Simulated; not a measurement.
# P2Cu3K3, a composed functional: a self-consistent calculation at fixed positions

Program: an electronic-structure code (development build), plane waves with its own PAW datasets. The cell is strained, with displaced atoms. It was generated, and needn't be a real material.

## Input

Lengths are in Å, energies in eV and positions fractional. Keys for the starting density, mixing and convergence are left out.

```yaml
crystal:
  lattice:
    - [2.760876, 4.781809, -0.00031]
    - [-2.761713, 4.782292, 0.000216]
    - [-0.000332, -3.188097, 6.412712]
  atoms:
    - { symbol: P, position: [0.750753, 0.773979, 0.223825] }
    - { symbol: P, position: [0.288643, 0.266164, 0.752489] }
    - { symbol: Cu, position: [0.464828, 0.501187, 0.981901] }
    - { symbol: Cu, position: [0.994802, 0.513981, 0.006624] }
    - { symbol: Cu, position: [0.494826, 0.001003, 0.999904] }
    - { symbol: K, position: [0.451936, 0.500398, 0.489195] }
    - { symbol: K, position: [0.104058, 0.123621, 0.301028] }
    - { symbol: K, position: [0.9076, 0.915495, 0.74612] }
kpoints:
  mp_grid: { grid: [2, 2, 2], shift: [0, 0, 0] }
magnetization:
  spin_polarized: false
scf:
  occupations: { method: gaussian, width: 0.0324 }
hamiltonian:
  pseudopotentials: { kind: paw }
  xc: { exchange: pbe, correlation: pbe, exx: { coeff: 0.34 } }
basis:
  ecutwfc: 420
```

## Result

The hybrid ran on the mesh above. Its free energy and density were then corrected to a 4×4×3 mesh, by adding the change that a PBE run showed between the two meshes.

- Free energy: -26004.8465 eV per cell, -3250.6058 eV per atom (its zero depends on the PAW datasets)
- Valence electrons: 94
- k-points at the start of the run: 8
- Spin: not polarised

Electrons near each atom are the smooth valence density's integral over a sphere (radii in Å: P 1.39, Cu 1.40, K 1.40). The spheres may overlap, only waves up to 11 Å⁻¹ are summed, and the values aren't ionic charges.

| Atom | Electrons |
|---|---|
| P 1 | 5.08 |
| P 2 | 5.14 |
| Cu 3 | 19.00 |
| Cu 4 | 18.82 |
| Cu 5 | 18.91 |
| K 6 | 7.85 |
| K 7 | 7.90 |
| K 8 | 7.91 |

Long-wave Fourier components of the smooth valence density, as its integral over the cell times exp(-iG·r), in electrons:

| h k l | d, Å | Re | Im |
|---|---|---|---|
| 0 0 1 | 6.413 | 43.8 | 1.23 |
| 0 1 0 | 4.642 | -12.7 | 0.17 |
| 1 1 -1 | 4.641 | -11.4 | -0.21 |
| 1 0 0 | 4.641 | -12.7 | -6.00 |
| 1 0 -1 | 4.282 | -11.0 | 2.33 |
| 0 1 -1 | 4.282 | -10.3 | 3.65 |
| 1 1 0 | 4.282 | -13.2 | 6.93 |
| 0 1 1 | 3.392 | -12.8 | 2.59 |
| 1 1 -2 | 3.391 | -12.2 | -2.89 |
| 1 0 1 | 3.391 | -12.5 | -2.47 |
| 0 0 2 | 3.206 | 36.0 | 5.16 |
| 1 0 -2 | 2.998 | -29.2 | -1.86 |
| 0 1 -2 | 2.998 | -29.3 | 2.66 |
| 1 1 1 | 2.998 | -30.2 | 7.16 |

This state isn't known to be the ground state.
